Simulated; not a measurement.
# Au2Tl2Cl8, a composed functional: a self-consistent calculation at fixed positions

Program: an electronic-structure code (development build), plane waves with its own PAW datasets. The cell is strained, with displaced atoms. It was generated, and needn't be a real material.

## Input

Lengths are in Å, energies in eV and positions fractional. Keys for the starting density, mixing and convergence are left out.

```yaml
crystal:
  lattice:
    - [0.000552, 5.760135, 5.2e-05]
    - [6.082218, -2.879484, -0.002977]
    - [2.010282, 0.000108, -9.370838]
  atoms:
    - { symbol: Au, position: [0.001039, 0.479187, 0.504743] }
    - { symbol: Au, position: [0.516742, 0.514237, 0.993752] }
    - { symbol: Tl, position: [0.226489, 0.99135, 0.750087] }
    - { symbol: Tl, position: [0.77299, 0.998581, 0.250688] }
    - { symbol: Cl, position: [0.794491, 0.1164, 0.57008] }
    - { symbol: Cl, position: [0.669386, 0.885724, 0.93349] }
    - { symbol: Cl, position: [0.198931, 0.878123, 0.429374] }
    - { symbol: Cl, position: [0.337834, 0.136742, 0.069292] }
    - { symbol: Cl, position: [0.738465, 0.560593, 0.648888] }
    - { symbol: Cl, position: [0.177869, 0.468877, 0.843524] }
    - { symbol: Cl, position: [0.280039, 0.45198, 0.35417] }
    - { symbol: Cl, position: [0.79804, 0.516066, 0.14982] }
kpoints:
  mp_grid: { grid: [4, 3, 2], shift: [0.5, 0.0, 0.5] }
magnetization:
  spin_polarized: false
scf:
  occupations: { method: fermi_dirac }
  lower_state_search: "off"
hamiltonian:
  pseudopotentials: { kind: paw }
  xc: { exchange: r2scan, correlation: pbesol }
basis:
  ecutwfc: 500
```

## Result

- Free energy: -58001.6060 eV per cell, -4833.4672 eV per atom (its zero depends on the PAW datasets)
- Energy extrapolated to zero smearing: -58001.6059 eV per cell
- Valence electrons: 120
- k-points at the start of the run: 12
- Spin: not polarised

Electrons near each atom are the smooth valence density's integral over a sphere (radii in Å: Au 1.40, Tl 1.40, Cl 1.28). The spheres may overlap, only waves up to 11 Å⁻¹ are summed, and the values aren't ionic charges.

| Atom | Electrons |
|---|---|
| Au 1 | 18.05 |
| Au 2 | 18.11 |
| Tl 3 | 11.10 |
| Tl 4 | 11.10 |
| Cl 5 | 6.36 |
| Cl 6 | 6.32 |
| Cl 7 | 6.22 |
| Cl 8 | 6.29 |
| Cl 9 | 6.23 |
| Cl 10 | 6.21 |
| Cl 11 | 6.27 |
| Cl 12 | 6.31 |

Long-wave Fourier components of the smooth valence density, as its integral over the cell times exp(-iG·r), in electrons:

| h k l | d, Å | Re | Im |
|---|---|---|---|
| 0 0 1 | 9.370 | -0.35 | 1.35 |
| 0 1 0 | 5.947 | -17.1 | -0.55 |
| 0 1 1 | 5.579 | -2.50 | 1.43 |
| 1 0 0 | 5.184 | 3.37 | 2.09 |
| 1 -1 0 | 5.184 | 3.22 | 1.76 |
| 1 0 1 | 4.723 | -24.2 | 3.17 |
| 1 -1 -1 | 4.723 | 22.6 | -1.37 |
| 0 0 2 | 4.685 | 18.1 | 0.21 |
| 0 1 -1 | 4.602 | 1.63 | 3.17 |
| 1 0 -1 | 4.370 | -44.0 | 0.99 |
| 1 -1 1 | 4.369 | 41.0 | -3.31 |
| 0 1 2 | 4.126 | -37.5 | -1.18 |
| 1 0 2 | 3.646 | 12.2 | 0.15 |
| 1 -1 -2 | 3.646 | 12.5 | 0.25 |

This state isn't known to be the ground state.
